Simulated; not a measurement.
# La2Os4, LDA with spin-orbit coupling: a self-consistent calculation at fixed positions

Program: an electronic-structure code (development build), plane waves with its own PAW datasets. The cell matches entry 1537657 of the Crystallography Open Database, at 1.014 times its volume per atom.

## Input

Lengths are in Å, energies in eV and positions fractional. Keys for the starting density, mixing and convergence are left out.

```yaml
crystal:
  lattice:
    - [0.0, 3.890097, 3.890097]
    - [3.890097, 0.0, 3.890097]
    - [3.890097, 3.890097, 0.0]
  atoms:
    - { symbol: La, position: [0.0, 0.0, 0.0] }
    - { symbol: La, position: [0.25, 0.25, 0.25] }
    - { symbol: Os, position: [0.625, 0.625, 0.625], spin: 2, spin_axis: [0.70711, 0.70711, 0.0] }
    - { symbol: Os, position: [0.125, 0.625, 0.625], spin: 2, spin_axis: [0.70711, 0.70711, 0.0] }
    - { symbol: Os, position: [0.625, 0.625, 0.125], spin: 2, spin_axis: [0.70711, 0.70711, 0.0] }
    - { symbol: Os, position: [0.625, 0.125, 0.625], spin: 2, spin_axis: [0.70711, 0.70711, 0.0] }
kpoints:
  mp_grid: { grid: [4, 4, 4], shift: [0.0, 0.0, 0.0] }
magnetization:
  noncollinear: true
  spin_orbit: true
scf:
  occupations: { method: fermi_dirac }
hamiltonian:
  pseudopotentials: { kind: paw_fr }
  xc: lda
basis:
  ecutwfc: 420
```

## Result

- Free energy: -56749.0631 eV per cell, -9458.1772 eV per atom (its zero depends on the PAW datasets)
- Energy extrapolated to zero smearing: -56748.9481 eV per cell
- Valence electrons: 86
- k-points at the start of the run: 18
- Spin: spinor wavefunctions, with every site's spin moment under 0.01 μB

Electrons near each atom are the smooth valence density's integral over a sphere (radii in Å: La 1.40, Os 1.40). The spheres may overlap, only waves up to 11 Å⁻¹ are summed, and the values aren't ionic charges.

| Atom | Electrons |
|---|---|
| La 1 | 8.39 |
| La 2 | 8.39 |
| Os 3 | 14.85 |
| Os 4 | 14.85 |
| Os 5 | 14.85 |
| Os 6 | 14.85 |

Long-wave Fourier components of the smooth valence density, as its integral over the cell times exp(-iG·r), in electrons:

| h k l | d, Å | Re | Im |
|---|---|---|---|
| 0 0 1 | 4.492 | -10.6 | 10.6 |
| 0 1 0 | 4.492 | -10.6 | 10.6 |
| 1 0 0 | 4.492 | -10.6 | 10.6 |
| 1 1 1 | 4.492 | -10.6 | -10.6 |
| 0 1 -1 | 2.751 | 6.66 | 0.00 |
| 1 0 -1 | 2.751 | 6.66 | 0.00 |
| 1 1 2 | 2.751 | 6.66 | 0.00 |
| 1 2 1 | 2.751 | 6.66 | 0.00 |
| 1 -1 0 | 2.751 | 6.66 | 0.00 |
| 2 1 1 | 2.751 | 6.66 | 0.00 |
| 0 1 2 | 2.346 | 11.8 | 11.8 |
| 0 2 1 | 2.346 | 11.8 | 11.8 |
| 1 0 2 | 2.346 | 11.8 | 11.8 |
| 1 1 -1 | 2.346 | 11.8 | -11.8 |

This state isn't known to be the ground state.
